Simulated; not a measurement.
# Be2Pd2Mo4B4, r2SCAN: a self-consistent calculation at fixed positions

Program: an electronic-structure code (development build), plane waves with its own PAW datasets. The cell is a stack of two films. It was generated, and needn't be a real material.

## Input

Lengths are in Å, energies in eV and positions fractional. Keys for the starting density, mixing and convergence are left out.

```yaml
crystal:
  lattice:
    - [2.937159, -0.030371, 0.01293]
    - [-0.030371, 2.999589, -0.066755]
    - [0.065011, -0.335649, 14.768473]
  atoms:
    - { symbol: Be, position: [0.620579, 0.146927, 0.121541] }
    - { symbol: Be, position: [0.56281, 0.137073, 0.301939] }
    - { symbol: Pd, position: [0.133335, 0.65069, 0.050576] }
    - { symbol: Pd, position: [0.051544, 0.681119, 0.211104] }
    - { symbol: Mo, position: [0.996964, 0.043478, 0.590164] }
    - { symbol: Mo, position: [0.863584, 0.577962, 0.900373] }
    - { symbol: Mo, position: [0.46045, 0.021197, 0.774866] }
    - { symbol: Mo, position: [0.38828, 0.598545, 0.467063] }
    - { symbol: B, position: [0.950085, 0.106634, 0.399956] }
    - { symbol: B, position: [0.969322, 0.595549, 0.706063] }
    - { symbol: B, position: [0.469362, 0.012881, 0.954652] }
    - { symbol: B, position: [0.440125, 0.562567, 0.656465] }
kpoints:
  mp_grid: { grid: [6, 6, 2], shift: [0.5, 0.5, 0.5] }
magnetization:
  spin_polarized: false
scf:
  occupations: { method: gaussian, width: 0.0296 }
  lower_state_search: "off"
hamiltonian:
  pseudopotentials: { kind: paw }
  xc: r2scan
basis:
  ecutwfc: 500
```

## Result

- Free energy: -34653.0352 eV per cell, -2887.7529 eV per atom (its zero depends on the PAW datasets)
- Energy extrapolated to zero smearing: -34653.0334 eV per cell
- Valence electrons: 108
- k-points at the start of the run: 36
- Spin: not polarised

Electrons near each atom are the smooth valence density's integral over a sphere (radii in Å: Be 1.31, Pd 1.40, Mo 1.40, B 1.15). The spheres may overlap, only waves up to 11 Å⁻¹ are summed, and the values aren't ionic charges.

| Atom | Electrons |
|---|---|
| Be 1 | 2.32 |
| Be 2 | 2.10 |
| Pd 3 | 18.01 |
| Pd 4 | 17.60 |
| Mo 5 | 13.19 |
| Mo 6 | 13.40 |
| Mo 7 | 13.15 |
| Mo 8 | 13.00 |
| B 9 | 2.94 |
| B 10 | 3.72 |
| B 11 | 3.37 |
| B 12 | 3.71 |

Long-wave Fourier components of the smooth valence density, as its integral over the cell times exp(-iG·r), in electrons:

| h k l | d, Å | Re | Im |
|---|---|---|---|
| 0 0 1 | 14.757 | 8.16 | 4.50 |
| 0 0 2 | 7.378 | 6.04 | -8.71 |
| 0 0 3 | 4.919 | -11.0 | 2.35 |
| 0 0 4 | 3.689 | 9.91 | 2.92 |
| 0 1 0 | 2.997 | -8.90 | 24.7 |
| 0 1 -1 | 2.963 | -21.9 | -0.98 |
| 0 0 5 | 2.951 | 10.6 | -13.5 |
| 1 0 0 | 2.937 | 17.2 | -12.5 |
| 0 1 1 | 2.912 | 1.20 | 23.8 |
| 1 0 1 | 2.885 | 2.04 | -12.2 |
| 1 0 -1 | 2.876 | 17.4 | 12.0 |
| 0 1 -2 | 2.821 | -15.0 | 5.74 |
| 1 0 2 | 2.736 | -7.64 | -18.7 |
| 0 1 2 | 2.734 | -4.51 | -0.83 |

This state isn't known to be the ground state.
